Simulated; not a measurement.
# LaRbPb2, a composed functional: a self-consistent calculation at fixed positions

Program: an electronic-structure code (development build), plane waves with its own PAW datasets. The cell is a known structure type with other elements put in, then strained and with its atoms displaced. It was generated, and needn't be a real material.

## Input

Lengths are in Å, energies in eV and positions fractional. Keys for the starting density, mixing and convergence are left out.

```yaml
crystal:
  lattice:
    - [4.417288, 0.011677, 0.018726]
    - [-2.198531, 3.801747, -0.033249]
    - [0.026045, -2.586678, 7.488423]
  atoms:
    - { symbol: La, position: [0.47683, 0.993425, 0.468825] }
    - { symbol: Rb, position: [0.054834, 0.087899, 0.968589] }
    - { symbol: Pb, position: [0.253631, 0.459158, 0.696064] }
    - { symbol: Pb, position: [0.735004, 0.532896, 0.298726] }
kpoints:
  mp_grid: { grid: [5, 5, 3], shift: [0.0, 0.5, 0.5] }
magnetization:
  spin_polarized: false
scf:
  occupations: { method: fermi_dirac, width: 0.1017 }
  lower_state_search: "off"
hamiltonian:
  pseudopotentials: { kind: paw }
  xc: { exchange: r2scan, correlation: pbesol }
basis:
  ecutwfc: 500
```

## Result

- Free energy: -33428.5485 eV per cell, -8357.1371 eV per atom (its zero depends on the PAW datasets)
- Energy extrapolated to zero smearing: -33428.5085 eV per cell
- Valence electrons: 48
- k-points at the start of the run: 38
- Spin: not polarised

Electrons near each atom are the smooth valence density's integral over a sphere (radii in Å: La 1.40, Rb 1.40, Pb 1.40). The spheres may overlap, only waves up to 11 Å⁻¹ are summed, and the values aren't ionic charges.

| Atom | Electrons |
|---|---|
| La 1 | 8.54 |
| Rb 2 | 7.57 |
| Pb 3 | 12.23 |
| Pb 4 | 12.34 |

Long-wave Fourier components of the smooth valence density, as its integral over the cell times exp(-iG·r), in electrons:

| h k l | d, Å | Re | Im |
|---|---|---|---|
| 0 0 1 | 7.472 | -9.39 | -0.41 |
| 1 0 0 | 3.776 | -1.60 | -2.61 |
| 0 1 -1 | 3.761 | 0.10 | -2.73 |
| 1 -1 0 | 3.749 | 5.00 | 0.53 |
| 0 0 2 | 3.736 | -4.73 | 3.66 |
| 1 -1 1 | 3.624 | -8.07 | 3.10 |
| 1 0 -1 | 3.623 | -6.91 | -3.21 |
| 0 1 0 | 3.591 | -7.69 | -2.90 |
| 0 1 -2 | 3.168 | 21.2 | -5.17 |
| 1 0 1 | 3.163 | 23.7 | 1.57 |
| 1 -1 -1 | 3.132 | 21.4 | -0.37 |
| 1 -1 2 | 2.924 | 5.04 | 0.70 |
| 1 0 -2 | 2.910 | 8.69 | -1.72 |
| 0 1 1 | 2.884 | 7.66 | -1.93 |

This state isn't known to be the ground state.
